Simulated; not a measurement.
# WFeSr2O6, r2SCAN: a self-consistent calculation at fixed positions

Program: an electronic-structure code (development build), plane waves with its own PAW datasets. The cell is a slab in vacuum. It was generated, and needn't be a real material.

## Input

Lengths are in Å, energies in eV and positions fractional. Keys for the starting density, mixing and convergence are left out.

```yaml
crystal:
  lattice:
    - [5.659174, 0.0, 0.0]
    - [0.044882, 5.896345, 0.0]
    - [0.0, 0.0, 19.54170177]
  atoms:
    - { symbol: W, position: [0.619354, 0.371656, 0.56503276] }
    - { symbol: Fe, position: [0.10465, 0.890469, 0.54737842] }
    - { symbol: Sr, position: [0.708865, 0.894231, 0.44243592] }
    - { symbol: Sr, position: [0.124014, 0.38023, 0.43496724] }
    - { symbol: O, position: [0.143655, 0.822152, 0.44591619] }
    - { symbol: O, position: [0.849944, 0.09069, 0.55024038] }
    - { symbol: O, position: [0.633386, 0.374125, 0.45364001] }
    - { symbol: O, position: [0.379246, 0.610661, 0.54187551] }
    - { symbol: O, position: [0.882326, 0.612006, 0.55831173] }
    - { symbol: O, position: [0.384652, 0.126857, 0.53995522] }
kpoints:
  mp_grid: { grid: [3, 3, 1], shift: [0.0, 0.0, 0.0] }
magnetization:
  spin_polarized: false
scf:
  occupations: { method: fermi_dirac }
  lower_state_search: "off"
hamiltonian:
  pseudopotentials: { kind: paw }
  xc: r2scan
efield:
  axis: 3
  dipole_correction: true
basis:
  ecutwfc: 500
```

## Result

- Free energy: -25403.1114 eV per cell, -2540.3111 eV per atom (its zero depends on the PAW datasets)
- Energy extrapolated to zero smearing: -25403.0550 eV per cell
- Valence electrons: 86
- k-points at the start of the run: 5
- Spin: not polarised

Electrons near each atom are the smooth valence density's integral over a sphere (radii in Å: W 1.40, Fe 1.40, Sr 1.40, O 0.95). The spheres may overlap, only waves up to 11 Å⁻¹ are summed, and the values aren't ionic charges.

| Atom | Electrons |
|---|---|
| W 1 | 12.19 |
| Fe 2 | 15.65 |
| Sr 3 | 7.97 |
| Sr 4 | 7.91 |
| O 5 | 5.56 |
| O 6 | 5.66 |
| O 7 | 5.54 |
| O 8 | 5.57 |
| O 9 | 5.57 |
| O 10 | 5.60 |

Long-wave Fourier components of the smooth valence density, as its integral over the cell times exp(-iG·r), in electrons:

| h k l | d, Å | Re | Im |
|---|---|---|---|
| 0 0 1 | 19.542 | -80.0 | 6.21 |
| 0 0 2 | 9.771 | 63.8 | -11.8 |
| 0 0 3 | 6.514 | -41.0 | 16.1 |
| 0 1 0 | 5.896 | 2.31 | 1.92 |
| 1 0 0 | 5.659 | 5.48 | 1.29 |
| 0 1 1 | 5.645 | -2.27 | -1.71 |
| 0 1 -1 | 5.645 | -3.00 | -2.45 |
| 1 0 1 | 5.436 | -6.15 | -1.73 |
| 1 0 -1 | 5.436 | -4.02 | 0.11 |
| 0 1 2 | 5.048 | 2.99 | 1.41 |
| 0 1 -2 | 5.048 | 3.89 | 3.47 |
| 1 0 2 | 4.897 | 5.45 | 0.87 |
| 1 0 -2 | 4.897 | 2.48 | -1.74 |
| 0 0 4 | 4.885 | 16.4 | -18.6 |

This state isn't known to be the ground state.
